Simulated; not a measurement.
# Cu6As2S8Se, PBE: a self-consistent calculation at fixed positions

Program: an electronic-structure code (development build), plane waves with its own PAW datasets. The cell is a crystal's, with a point defect. It was generated, and needn't be a real material.

## Input

Lengths are in Å, energies in eV and positions fractional. Keys for the starting density, mixing and convergence are left out.

```yaml
crystal:
  lattice:
    - [7.747285, 0.079504, 0.000116]
    - [0.069076, 6.532691, 0.006266]
    - [9.6e-05, 0.005991, 6.341181]
  atoms:
    - { symbol: Cu, position: [0.993553, 0.155113, 0.519772] }
    - { symbol: Cu, position: [0.504071, 0.850939, 0.990198] }
    - { symbol: Cu, position: [0.222048, 0.280706, 0.993318] }
    - { symbol: Cu, position: [0.272188, 0.651691, 0.516384] }
    - { symbol: Cu, position: [0.75238, 0.303131, 0.980752] }
    - { symbol: Cu, position: [0.765227, 0.674816, 0.499214] }
    - { symbol: As, position: [0.976202, 0.825547, 0.005422] }
    - { symbol: As, position: [0.50655, 0.177428, 0.490852] }
    - { symbol: S, position: [0.993104, 0.820109, 0.6455] }
    - { symbol: S, position: [0.49927, 0.18003, 0.161733] }
    - { symbol: S, position: [0.011396, 0.133684, 0.129285] }
    - { symbol: S, position: [0.515983, 0.830065, 0.644787] }
    - { symbol: S, position: [0.244319, 0.366431, 0.585326] }
    - { symbol: S, position: [0.244297, 0.658257, 0.122104] }
    - { symbol: S, position: [0.773521, 0.321763, 0.634652] }
    - { symbol: S, position: [0.765404, 0.652687, 0.110561] }
    - { symbol: Se, position: [0.980063, 0.479515, 0.220046] }
kpoints:
  mp_grid: { grid: [3, 3, 3], shift: [0.0, 0.0, 0.5] }
magnetization:
  spin_polarized: false
scf:
  occupations: { method: fermi_dirac }
  lower_state_search: "off"
hamiltonian:
  pseudopotentials: { kind: paw }
  xc: pbe
basis:
  ecutwfc: 420
```

## Result

- Free energy: -62145.1297 eV per cell, -3655.5959 eV per atom (its zero depends on the PAW datasets)
- Energy extrapolated to zero smearing: -62145.0339 eV per cell
- Valence electrons: 208
- k-points at the start of the run: 14
- Spin: not polarised

Electrons near each atom are the smooth valence density's integral over a sphere (radii in Å: Cu 1.40, As 1.40, S 1.32, Se 1.40). The spheres may overlap, only waves up to 11 Å⁻¹ are summed, and the values aren't ionic charges.

| Atom | Electrons |
|---|---|
| Cu 1 | 18.72 |
| Cu 2 | 18.49 |
| Cu 3 | 18.57 |
| Cu 4 | 18.90 |
| Cu 5 | 18.63 |
| Cu 6 | 18.63 |
| As 7 | 14.53 |
| As 8 | 14.16 |
| S 9 | 5.44 |
| S 10 | 5.53 |
| S 11 | 5.73 |
| S 12 | 5.39 |
| S 13 | 5.65 |
| S 14 | 5.31 |
| S 15 | 5.49 |
| S 16 | 5.77 |
| Se 17 | 15.45 |

Long-wave Fourier components of the smooth valence density, as its integral over the cell times exp(-iG·r), in electrons:

| h k l | d, Å | Re | Im |
|---|---|---|---|
| 1 0 0 | 7.746 | 18.9 | 6.27 |
| 0 1 0 | 6.532 | -10.5 | -5.57 |
| 0 0 1 | 6.341 | 2.37 | -7.62 |
| 1 1 0 | 5.045 | -16.2 | -9.41 |
| 1 -1 0 | 4.943 | -11.1 | 11.1 |
| 1 0 1 | 4.907 | -1.93 | -9.33 |
| 1 0 -1 | 4.907 | -1.97 | 12.9 |
| 0 1 1 | 4.554 | 5.47 | 1.86 |
| 0 1 -1 | 4.545 | 9.76 | -22.4 |
| 1 1 1 | 3.951 | -11.0 | 7.60 |
| 1 1 -1 | 3.945 | -13.5 | -22.9 |
| 1 -1 -1 | 3.901 | -3.14 | -12.3 |
| 1 -1 1 | 3.896 | -15.0 | 5.89 |
| 2 0 0 | 3.873 | 4.18 | 8.77 |

This state isn't known to be the ground state.
